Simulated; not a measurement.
# Mo6Sb2Se8, r2SCAN: a self-consistent calculation at fixed positions

Program: an electronic-structure code (development build), plane waves with its own PAW datasets. The cell is a slab in vacuum. It was generated, and needn't be a real material.

## Input

Lengths are in Å, energies in eV and positions fractional. Keys for the starting density, mixing and convergence are left out.

```yaml
crystal:
  lattice:
    - [5.759472, 0.0, 0.0]
    - [-2.727806, -6.496865, 0.0]
    - [0.0, 0.0, 21.537348]
  atoms:
    - { symbol: Mo, position: [0.519775, 0.058873, 0.04235] }
    - { symbol: Mo, position: [0.69617, 0.416356, 0.279762] }
    - { symbol: Sb, position: [0.113286, 0.242741, 0.160115] }
    - { symbol: Sb, position: [0.283998, 0.602458, 0.403621] }
    - { symbol: Se, position: [0.923657, 0.362232, 0.068439] }
    - { symbol: Se, position: [0.077802, 0.710154, 0.309307] }
    - { symbol: Se, position: [0.225406, 0.943706, 0.137358] }
    - { symbol: Se, position: [0.390642, 0.299449, 0.374823] }
    - { symbol: Se, position: [0.532361, 0.552676, 0.193606] }
    - { symbol: Se, position: [0.683513, 0.906966, 0.43466] }
    - { symbol: Se, position: [0.624469, 0.764487, 0.019583] }
    - { symbol: Se, position: [0.815718, 0.133906, 0.257313] }
    - { symbol: Mo, position: [0.40123, 0.824485, 0.221466] }
    - { symbol: Mo, position: [0.587701, 0.172014, 0.468018] }
    - { symbol: Mo, position: [0.808121, 0.640336, 0.106089] }
    - { symbol: Mo, position: [0.008501, 0.012982, 0.346505] }
kpoints:
  mp_grid: { grid: [4, 3, 1], shift: [0.5, 0.5, 0.0] }
magnetization:
  spin_polarized: false
scf:
  occupations: { method: fermi_dirac }
  lower_state_search: "off"
hamiltonian:
  pseudopotentials: { kind: paw }
  xc: r2scan
basis:
  ecutwfc: 500
```

## Result

- Free energy: -86615.0415 eV per cell, -5413.4401 eV per atom (its zero depends on the PAW datasets)
- Energy extrapolated to zero smearing: -86614.7111 eV per cell
- Valence electrons: 242
- k-points at the start of the run: 6
- Spin: not polarised

Electrons near each atom are the smooth valence density's integral over a sphere (radii in Å: Mo 1.40, Sb 1.40, Se 1.40). The spheres may overlap, only waves up to 11 Å⁻¹ are summed, and the values aren't ionic charges.

| Atom | Electrons |
|---|---|
| Mo 1 | 12.47 |
| Mo 2 | 12.71 |
| Sb 3 | 13.20 |
| Sb 4 | 13.13 |
| Se 5 | 15.20 |
| Se 6 | 15.34 |
| Se 7 | 15.37 |
| Se 8 | 15.31 |
| Se 9 | 15.48 |
| Se 10 | 15.35 |
| Se 11 | 15.09 |
| Se 12 | 15.30 |
| Mo 13 | 12.67 |
| Mo 14 | 12.52 |
| Mo 15 | 12.65 |
| Mo 16 | 12.64 |

Long-wave Fourier components of the smooth valence density, as its integral over the cell times exp(-iG·r), in electrons:

| h k l | d, Å | Re | Im |
|---|---|---|---|
| 0 0 1 | 21.537 | 12.2 | -158 |
| 0 0 2 | 10.769 | -9.03 | -3.39 |
| 0 0 3 | 7.179 | 8.90 | -47.3 |
| 0 1 0 | 6.497 | 12.0 | 3.77 |
| 0 1 1 | 6.220 | -5.28 | 10.1 |
| 0 1 -1 | 6.220 | -7.08 | 11.4 |
| 0 1 2 | 5.563 | 15.2 | 5.85 |
| 0 1 -2 | 5.563 | 12.2 | -2.74 |
| 0 0 4 | 5.384 | -6.59 | -1.89 |
| 1 0 0 | 5.310 | -19.2 | 17.0 |
| 1 -1 0 | 5.219 | -6.81 | 9.09 |
| 1 0 1 | 5.156 | 7.13 | 10.2 |
| 1 0 -1 | 5.156 | 7.77 | 11.0 |
| 1 -1 1 | 5.072 | -3.89 | -4.38 |

This state isn't known to be the ground state.
